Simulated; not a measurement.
# Cd2Hg4O8, a composed functional: a self-consistent calculation at fixed positions

Program: an electronic-structure code (development build), plane waves with its own PAW datasets. The cell is a known structure type with other elements put in, at an estimated volume. It was generated, and needn't be a real material.

## Input

Lengths are in Å, energies in eV and positions fractional. Keys for the starting density, mixing and convergence are left out.

```yaml
crystal:
  lattice:
    - [0.0, 4.797307, 4.797307]
    - [4.797307, 0.0, 4.797307]
    - [4.797307, 4.797307, 0.0]
  atoms:
    - { symbol: Cd, position: [0.0, 0.0, 0.0] }
    - { symbol: Cd, position: [0.25, 0.25, 0.25] }
    - { symbol: Hg, position: [0.625, 0.625, 0.625] }
    - { symbol: Hg, position: [0.125, 0.625, 0.625] }
    - { symbol: Hg, position: [0.625, 0.625, 0.125] }
    - { symbol: Hg, position: [0.625, 0.125, 0.625] }
    - { symbol: O, position: [0.385, 0.385, 0.385] }
    - { symbol: O, position: [0.405, 0.865, 0.865] }
    - { symbol: O, position: [0.385, 0.385, 0.845] }
    - { symbol: O, position: [0.865, 0.405, 0.865] }
    - { symbol: O, position: [0.845, 0.385, 0.385] }
    - { symbol: O, position: [0.865, 0.865, 0.865] }
    - { symbol: O, position: [0.385, 0.845, 0.385] }
    - { symbol: O, position: [0.865, 0.865, 0.405] }
kpoints:
  mp_grid: { grid: [3, 3, 3], shift: [0.0, 0.0, 0.0] }
magnetization:
  spin_polarized: false
scf:
  occupations: { method: gaussian, width: 0.0597 }
  lower_state_search: "off"
hamiltonian:
  pseudopotentials: { kind: paw }
  xc: { exchange: r2scan, correlation: pbe }
basis:
  ecutwfc: 500
```

## Result

- Free energy: -76371.6618 eV per cell, -5455.1187 eV per atom (its zero depends on the PAW datasets)
- Energy extrapolated to zero smearing: -76371.6506 eV per cell
- Valence electrons: 168
- k-points at the start of the run: 4
- Spin: not polarised

Electrons near each atom are the smooth valence density's integral over a sphere (radii in Å: Cd 1.40, Hg 1.40, O 0.95). The spheres may overlap, only waves up to 11 Å⁻¹ are summed, and the values aren't ionic charges.

| Atom | Electrons |
|---|---|
| Cd 1 | 18.60 |
| Cd 2 | 18.60 |
| Hg 3 | 18.47 |
| Hg 4 | 18.47 |
| Hg 5 | 18.47 |
| Hg 6 | 18.47 |
| O 7 | 5.53 |
| O 8 | 5.53 |
| O 9 | 5.53 |
| O 10 | 5.53 |
| O 11 | 5.53 |
| O 12 | 5.53 |
| O 13 | 5.53 |
| O 14 | 5.53 |

Long-wave Fourier components of the smooth valence density, as its integral over the cell times exp(-iG·r), in electrons:

| h k l | d, Å | Re | Im |
|---|---|---|---|
| 0 0 1 | 5.540 | -9.69 | 9.69 |
| 0 1 0 | 5.540 | -9.69 | 9.69 |
| 1 0 0 | 5.540 | -9.69 | 9.69 |
| 1 1 1 | 5.540 | -9.69 | -9.69 |
| 0 1 -1 | 3.392 | 29.5 | 0.00 |
| 1 0 -1 | 3.392 | 29.5 | 0.00 |
| 1 1 2 | 3.392 | 29.5 | 0.00 |
| 1 2 1 | 3.392 | 29.5 | 0.00 |
| 1 -1 0 | 3.392 | 29.5 | 0.00 |
| 2 1 1 | 3.392 | 29.5 | 0.00 |
| 0 1 2 | 2.893 | 29.5 | 29.5 |
| 0 2 1 | 2.893 | 29.5 | 29.5 |
| 1 0 2 | 2.893 | 29.5 | 29.5 |
| 1 1 -1 | 2.893 | 29.5 | -29.5 |

This state isn't known to be the ground state.
